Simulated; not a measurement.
# Ca2Ni2Sn2S2, r2SCAN: a self-consistent calculation at fixed positions

Program: an electronic-structure code (development build), plane waves with its own PAW datasets. The cell is a known structure type with other elements put in, then strained and with its atoms displaced. It was generated, and needn't be a real material.

## Input

Lengths are in Å, energies in eV and positions fractional. Keys for the starting density, mixing and convergence are left out.

```yaml
crystal:
  lattice:
    - [4.546343, 0.016231, 0.03469]
    - [0.016231, 4.449277, 0.003106]
    - [0.067304, 0.006027, 8.880626]
  atoms:
    - { symbol: Ca, position: [0.258502, 0.277585, 0.16176] }
    - { symbol: Ca, position: [0.796919, 0.766784, 0.847449] }
    - { symbol: Ni, position: [0.790589, 0.277776, 0.485769] }
    - { symbol: Ni, position: [0.229705, 0.77, 0.488108] }
    - { symbol: Sn, position: [0.196752, 0.272776, 0.651526] }
    - { symbol: Sn, position: [0.718269, 0.741277, 0.337298] }
    - { symbol: S, position: [0.760971, 0.240673, 0.996459] }
    - { symbol: S, position: [0.27414, 0.745762, 0.019295] }
kpoints:
  mp_grid: { grid: [4, 4, 2], shift: [0.5, 0.5, 0.5] }
magnetization:
  spin_polarized: false
scf:
  occupations: { method: fermi_dirac }
  lower_state_search: "off"
hamiltonian:
  pseudopotentials: { kind: paw }
  xc: r2scan
basis:
  ecutwfc: 500
```

## Result

- Free energy: -29226.9921 eV per cell, -3653.3740 eV per atom (its zero depends on the PAW datasets)
- Energy extrapolated to zero smearing: -29226.9230 eV per cell
- Valence electrons: 96
- k-points at the start of the run: 16
- Spin: not polarised

Electrons near each atom are the smooth valence density's integral over a sphere (radii in Å: Ca 1.40, Ni 1.38, Sn 1.40, S 1.32). The spheres may overlap, only waves up to 11 Å⁻¹ are summed, and the values aren't ionic charges.

| Atom | Electrons |
|---|---|
| Ca 1 | 8.62 |
| Ca 2 | 8.57 |
| Ni 3 | 17.51 |
| Ni 4 | 17.41 |
| Sn 5 | 12.28 |
| Sn 6 | 12.27 |
| S 7 | 5.39 |
| S 8 | 5.40 |

Long-wave Fourier components of the smooth valence density, as its integral over the cell times exp(-iG·r), in electrons:

| h k l | d, Å | Re | Im |
|---|---|---|---|
| 0 0 1 | 8.880 | -27.8 | -4.20 |
| 1 0 0 | 4.546 | 8.83 | -0.32 |
| 0 1 0 | 4.449 | -3.23 | 0.23 |
| 0 0 2 | 4.440 | 25.6 | 4.04 |
| 1 0 1 | 4.072 | -1.55 | 6.94 |
| 1 0 -1 | 4.022 | -10.5 | -4.95 |
| 0 1 1 | 3.980 | 7.35 | 1.75 |
| 0 1 -1 | 3.976 | -3.80 | -0.29 |
| 1 0 2 | 3.201 | -22.5 | -2.01 |
| 1 1 0 | 3.191 | 4.92 | -6.41 |
| 1 -1 0 | 3.168 | -5.82 | 3.28 |
| 1 0 -2 | 3.152 | 31.2 | 0.51 |
| 0 1 2 | 3.145 | -24.6 | 1.67 |
| 0 1 -2 | 3.141 | 25.1 | -2.49 |

This state isn't known to be the ground state.
